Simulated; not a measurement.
# Se2TbRb, PBE: a self-consistent calculation at fixed positions

Program: an electronic-structure code (development build), plane waves with its own PAW datasets. The cell matches entry 4318775 of the Crystallography Open Database, at 1.043 times its volume per atom.

## Input

Lengths are in Å, energies in eV and positions fractional. Keys for the starting density, mixing and convergence are left out.

```yaml
crystal:
  lattice:
    - [2.139951, 3.706497, 0.0]
    - [-2.139951, 3.706497, 0.0]
    - [0.0, -2.470998, 7.989381]
  atoms:
    - { symbol: Se, position: [0.23272, 0.23272, 0.69816] }
    - { symbol: Se, position: [0.76728, 0.76728, 0.30184] }
    - { symbol: Tb, position: [0.5, 0.5, 0.5] }
    - { symbol: Rb, position: [0.0, 0.0, 0.0] }
kpoints:
  mp_grid: { grid: [5, 5, 3], shift: [0.0, 0.0, 0.5] }
magnetization:
  spin_polarized: false
scf:
  occupations: { method: fermi_dirac }
  lower_state_search: "off"
hamiltonian:
  pseudopotentials: { kind: paw }
  xc: pbe
basis:
  ecutwfc: 420
```

## Result

- Free energy: -24150.7188 eV per cell, -6037.6797 eV per atom (its zero depends on the PAW datasets)
- Energy extrapolated to zero smearing: -24150.3040 eV per cell
- Valence electrons: 60
- k-points at the start of the run: 24
- Spin: not polarised

Electrons near each atom are the smooth valence density's integral over a sphere (radii in Å: Se 1.40, Tb 1.40, Rb 1.40). The spheres may overlap, only waves up to 11 Å⁻¹ are summed, and the values aren't ionic charges.

| Atom | Electrons |
|---|---|
| Se 1 | 15.05 |
| Se 2 | 15.05 |
| Tb 3 | 16.74 |
| Rb 4 | 7.45 |

Long-wave Fourier components of the smooth valence density, as its integral over the cell times exp(-iG·r), in electrons:

| h k l | d, Å | Re | Im |
|---|---|---|---|
| 0 0 1 | 7.989 | -19.2 | 0.00 |
| 0 0 2 | 3.995 | -0.96 | 0.00 |
| 1 1 -1 | 3.663 | -5.34 | 0.00 |
| 0 1 0 | 3.663 | -5.34 | 0.00 |
| 1 0 0 | 3.663 | -5.34 | 0.00 |
| 1 1 0 | 3.541 | -5.57 | 0.00 |
| 0 1 -1 | 3.541 | -5.57 | 0.00 |
| 1 0 -1 | 3.541 | -5.57 | 0.00 |
| 0 1 1 | 3.152 | 37.0 | 0.00 |
| 1 0 1 | 3.152 | 37.0 | 0.00 |
| 1 1 -2 | 3.152 | 37.0 | 0.00 |
| 0 1 -2 | 2.932 | 3.74 | 0.00 |
| 1 0 -2 | 2.932 | 3.74 | 0.00 |
| 1 1 1 | 2.932 | 3.74 | 0.00 |

This state isn't known to be the ground state.
